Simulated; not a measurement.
# O2NaNb, a composed functional: a self-consistent calculation at fixed positions

Program: an electronic-structure code (development build), plane waves with its own PAW datasets. The cell is a known structure type with other elements put in, at an estimated volume. It was generated, and needn't be a real material.

## Input

Lengths are in Å, energies in eV and positions fractional. Keys for the starting density, mixing and convergence are left out.

```yaml
crystal:
  lattice:
    - [0.0, 2.89052647, 0.0]
    - [2.84504601, -1.44526274, 0.0]
    - [-0.57583077, 1.44526274, -5.37197191]
  atoms:
    - { symbol: O, position: [0.278, 0.761, 0.205] }
    - { symbol: O, position: [0.722, 0.239, 0.795] }
    - { symbol: Na, position: [0.5, 0.5, 0.5] }
    - { symbol: Nb, position: [0.0, 0.0, 0.0] }
kpoints:
  mp_grid: { grid: [7, 6, 4], shift: [0.0, 0.5, 0.0] }
magnetization:
  spin_polarized: false
scf:
  occupations: { method: fermi_dirac }
  lower_state_search: "off"
hamiltonian:
  pseudopotentials: { kind: paw }
  xc: { exchange: r2scan, correlation: pbesol }
basis:
  ecutwfc: 500
```

## Result

- Free energy: -7203.6840 eV per cell, -1800.9210 eV per atom (its zero depends on the PAW datasets)
- Energy extrapolated to zero smearing: -7203.6591 eV per cell
- Valence electrons: 34
- k-points at the start of the run: 84
- Spin: not polarised

Electrons near each atom are the smooth valence density's integral over a sphere (radii in Å: O 0.95, Na 1.40, Nb 1.40). The spheres may overlap, only waves up to 11 Å⁻¹ are summed, and the values aren't ionic charges.

| Atom | Electrons |
|---|---|
| O 1 | 5.88 |
| O 2 | 5.88 |
| Na 3 | 8.52 |
| Nb 4 | 12.11 |

Long-wave Fourier components of the smooth valence density, as the integral over the cell of the density times exp(-iG·r), in electrons:

| h k l | d, Å | Re | Im |
|---|---|---|---|
| 0 0 1 | 5.372 | 5.42 | 0.00 |
| 0 1 0 | 2.829 | 0.48 | 0.00 |
| 0 0 2 | 2.686 | 5.14 | 0.00 |
| 0 1 -1 | 2.621 | 4.35 | 0.00 |
| 1 -1 1 | 2.531 | -2.04 | 0.00 |
| 1 0 0 | 2.531 | -2.03 | 0.00 |
| 1 -1 0 | 2.476 | 3.70 | 0.00 |
| 1 0 1 | 2.476 | 3.70 | 0.00 |
| 0 1 1 | 2.400 | 18.7 | 0.00 |
| 1 0 -1 | 2.140 | 15.9 | 0.00 |
| 1 -1 2 | 2.140 | 15.8 | 0.00 |
| 0 1 -2 | 2.061 | -5.22 | 0.00 |
| 1 0 2 | 2.044 | -3.85 | 0.00 |
| 1 -1 -1 | 2.044 | -3.84 | 0.00 |

This state isn't known to be the ground state.
